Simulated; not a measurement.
# Lu3Ge3Rh3, r2SCAN: a self-consistent calculation at fixed positions

Program: an electronic-structure code (development build), plane waves with its own PAW datasets. The cell is a known structure type with other elements put in, at an estimated volume. It was generated, and needn't be a real material.

## Input

Lengths are in Å, energies in eV and positions fractional. Keys for the starting density, mixing and convergence are left out.

```yaml
crystal:
  lattice:
    - [3.6698795, 6.35641508, 0.0]
    - [-3.6698795, 6.35641508, 0.0]
    - [0.0, 0.0, 3.57189271]
  atoms:
    - { symbol: Lu, position: [0.40152, 0.59848, 0.0] }
    - { symbol: Lu, position: [0.59848, 0.0, 0.0] }
    - { symbol: Lu, position: [0.0, 0.40152, 0.0] }
    - { symbol: Ge, position: [0.73417, 0.26583, 0.5] }
    - { symbol: Ge, position: [0.26583, 0.0, 0.5] }
    - { symbol: Ge, position: [0.0, 0.73417, 0.5] }
    - { symbol: Rh, position: [0.3333, 0.3334, 0.5] }
    - { symbol: Rh, position: [0.6667, 0.6666, 0.5] }
    - { symbol: Rh, position: [0.0, 0.0, 0.0] }
kpoints:
  mp_grid: { grid: [3, 3, 5], shift: [0.0, 0.0, 0.5] }
magnetization:
  spin_polarized: false
scf:
  occupations: { method: gaussian, width: 0.0408 }
  lower_state_search: "off"
hamiltonian:
  pseudopotentials: { kind: paw }
  xc: r2scan
basis:
  ecutwfc: 500
```

## Result

- Free energy: -76394.0195 eV per cell, -8488.2244 eV per atom (its zero depends on the PAW datasets)
- Energy extrapolated to zero smearing: -76394.0144 eV per cell
- Valence electrons: 168
- k-points at the start of the run: 12
- Spin: not polarised

Electrons near each atom are the smooth valence density's integral over a sphere (radii in Å: Lu 1.40, Ge 1.40, Rh 1.40). The spheres may overlap, only waves up to 11 Å⁻¹ are summed, and the values aren't ionic charges.

| Atom | Electrons |
|---|---|
| Lu 1 | 22.97 |
| Lu 2 | 22.97 |
| Lu 3 | 22.97 |
| Ge 4 | 13.01 |
| Ge 5 | 13.01 |
| Ge 6 | 13.01 |
| Rh 7 | 16.43 |
| Rh 8 | 16.43 |
| Rh 9 | 16.41 |

Long-wave Fourier components of the smooth valence density, as the integral over the cell of the density times exp(-iG·r), in electrons:

| h k l | d, Å | Re | Im |
|---|---|---|---|
| 0 1 0 | 6.356 | -4.07 | 0.00 |
| 1 0 0 | 6.356 | -4.06 | 0.00 |
| 1 1 0 | 6.356 | -4.06 | 0.00 |
| 1 2 0 | 3.670 | -0.14 | 16.7 |
| 1 -1 0 | 3.670 | -0.14 | 16.7 |
| 2 1 0 | 3.670 | -0.14 | -16.7 |
| 0 0 1 | 3.572 | 12.3 | 0.00 |
| 0 2 0 | 3.178 | 19.7 | 0.00 |
| 2 0 0 | 3.178 | 19.7 | 0.00 |
| 2 2 0 | 3.178 | 19.7 | 0.00 |
| 0 1 1 | 3.114 | 3.32 | 0.00 |
| 0 1 -1 | 3.114 | 3.32 | 0.00 |
| 1 0 1 | 3.114 | 3.31 | 0.00 |
| 1 0 -1 | 3.114 | 3.31 | 0.00 |

This state isn't known to be the ground state.
